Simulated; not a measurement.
# RhRe, a composed functional: a self-consistent calculation at fixed positions

Program: an electronic-structure code (development build), plane waves with its own PAW datasets. The cell is a known structure type with other elements put in, at an estimated volume. It was generated, and needn't be a real material.

## Input

Lengths are in Å, energies in eV and positions fractional. Keys for the starting density, mixing and convergence are left out.

```yaml
crystal:
  lattice:
    - [2.901236, 0.0, 0.0]
    - [0.0, 2.901236, 0.0]
    - [0.0, 0.0, 2.901236]
  atoms:
    - { symbol: Rh, position: [0.5, 0.5, 0.5] }
    - { symbol: Re, position: [0.0, 0.0, 0.0] }
kpoints:
  mp_grid: { grid: [4, 4, 4], shift: [0, 0, 0] }
magnetization:
  spin_polarized: false
scf:
  occupations: { method: fermi_dirac }
hamiltonian:
  pseudopotentials: { kind: paw }
  xc:
    exchange: hjs_pbesol
    correlation: pbesol
    exx: { coeff: 0.236, omega: 0.159 }
basis:
  ecutwfc: 420
```

## Result

The hybrid ran on the mesh above. Its free energy and density were then corrected to a 6×6×6 mesh, by adding the change that a PBEsol run showed between the two meshes.

- Free energy: -17125.2304 eV per cell, -8562.6152 eV per atom (its zero depends on the PAW datasets)
- Valence electrons: 32
- k-points at the start of the run: 10
- Spin: not polarised

Electrons near each atom are the smooth valence density's integral over a sphere (radii in Å: Rh 1.40, Re 1.40). The spheres may overlap, only waves up to 11 Å⁻¹ are summed, and the values aren't ionic charges.

| Atom | Electrons |
|---|---|
| Rh 1 | 17.32 |
| Re 2 | 14.34 |

Long-wave Fourier components of the smooth valence density, as its integral over the cell times exp(-iG·r), in electrons:

| h k l | d, Å | Re | Im |
|---|---|---|---|
| 0 0 1 | 2.901 | -2.50 | 0.00 |
| 0 1 0 | 2.901 | -2.50 | 0.00 |
| 1 0 0 | 2.901 | -2.50 | 0.00 |
| 0 1 1 | 2.051 | 11.6 | 0.00 |
| 0 1 -1 | 2.051 | 11.6 | 0.00 |
| 1 0 1 | 2.051 | 11.6 | 0.00 |
| 1 0 -1 | 2.051 | 11.6 | 0.00 |
| 1 1 0 | 2.051 | 11.6 | 0.00 |
| 1 -1 0 | 2.051 | 11.6 | 0.00 |
| 1 1 1 | 1.675 | -1.71 | 0.00 |
| 1 1 -1 | 1.675 | -1.71 | 0.00 |
| 1 -1 1 | 1.675 | -1.71 | 0.00 |
| 1 -1 -1 | 1.675 | -1.71 | 0.00 |
| 0 0 2 | 1.451 | 5.45 | 0.00 |

This state isn't known to be the ground state.
